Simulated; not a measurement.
# NH2, PBE: a self-consistent calculation at fixed positions

Program: an electronic-structure code (development build), plane waves with its own PAW datasets. The system is an isolated atom, molecule or cluster in a periodic box.

## Input

Lengths are in Å, energies in eV and positions fractional. Keys for the starting density, mixing and convergence are left out.

```yaml
crystal:
  lattice:
    - [8.923855, 0.0, 0.0]
    - [0.0, 8.671343, 0.0]
    - [0.0, 0.0, 9.718361]
  atoms:
    - { symbol: "N", position: [0.538442361, 0.47274397, 0.473361234], spin: 1.0 }
    - { symbol: H, position: [0.461557639, 0.544686583, 0.428959518] }
    - { symbol: H, position: [0.509631565, 0.455313417, 0.571040482] }
kpoints:
  mp_grid: { grid: [1, 1, 1], shift: [0.0, 0.0, 0.0] }
magnetization:
  spin_polarized: true
scf:
  occupations: { method: fermi_dirac }
hamiltonian:
  pseudopotentials: { kind: paw }
  xc: pbe
basis:
  ecutwfc: 420
```

## Result

- Free energy: -414.0677 eV per cell, -138.0226 eV per atom (its zero depends on the PAW datasets)
- Energy extrapolated to zero smearing: -414.0677 eV per cell
- Valence electrons: 7
- k-points at the start of the run: 1
- Spin: collinear
- Total spin moment of the cell: about 1.0 μB

Electrons near each atom are the smooth valence density's integral over a sphere (radii in Å: N 1.02, H 0.66). The spheres may overlap, only waves up to 11 Å⁻¹ are summed, and the values aren't ionic charges. The spin moments are the program's own, from other spheres that don't overlap.

| Atom | Electrons | Spin moment, μB |
|---|---|---|
| N 1 | 4.98 | 0.23 |
| H 2 | 0.96 | -0.01 |
| H 3 | 1.01 | 0.00 |

Long-wave Fourier components of the smooth valence density, as its integral over the cell times exp(-iG·r), in electrons:

| h k l | d, Å | Re | Im |
|---|---|---|---|
| 0 0 1 | 9.718 | -6.47 | -0.89 |
| 1 0 0 | 8.924 | -6.43 | 1.14 |
| 0 1 0 | 8.671 | -6.48 | -0.90 |
| 1 0 1 | 6.573 | 6.10 | -0.27 |
| 1 0 -1 | 6.573 | 5.81 | -1.87 |
| 0 1 1 | 6.470 | 6.00 | 1.66 |
| 0 1 -1 | 6.470 | 6.00 | 0.02 |
| 1 1 0 | 6.219 | 6.25 | -0.23 |
| 1 -1 0 | 6.219 | 5.67 | -1.87 |
| 1 1 1 | 5.238 | -5.94 | -0.57 |
| 1 1 -1 | 5.238 | -5.65 | 1.02 |
| 1 -1 1 | 5.238 | -5.38 | 1.07 |
| 1 -1 -1 | 5.238 | -5.13 | 2.44 |
| 0 0 2 | 4.859 | 5.13 | 1.51 |

This state isn't known to be the ground state.
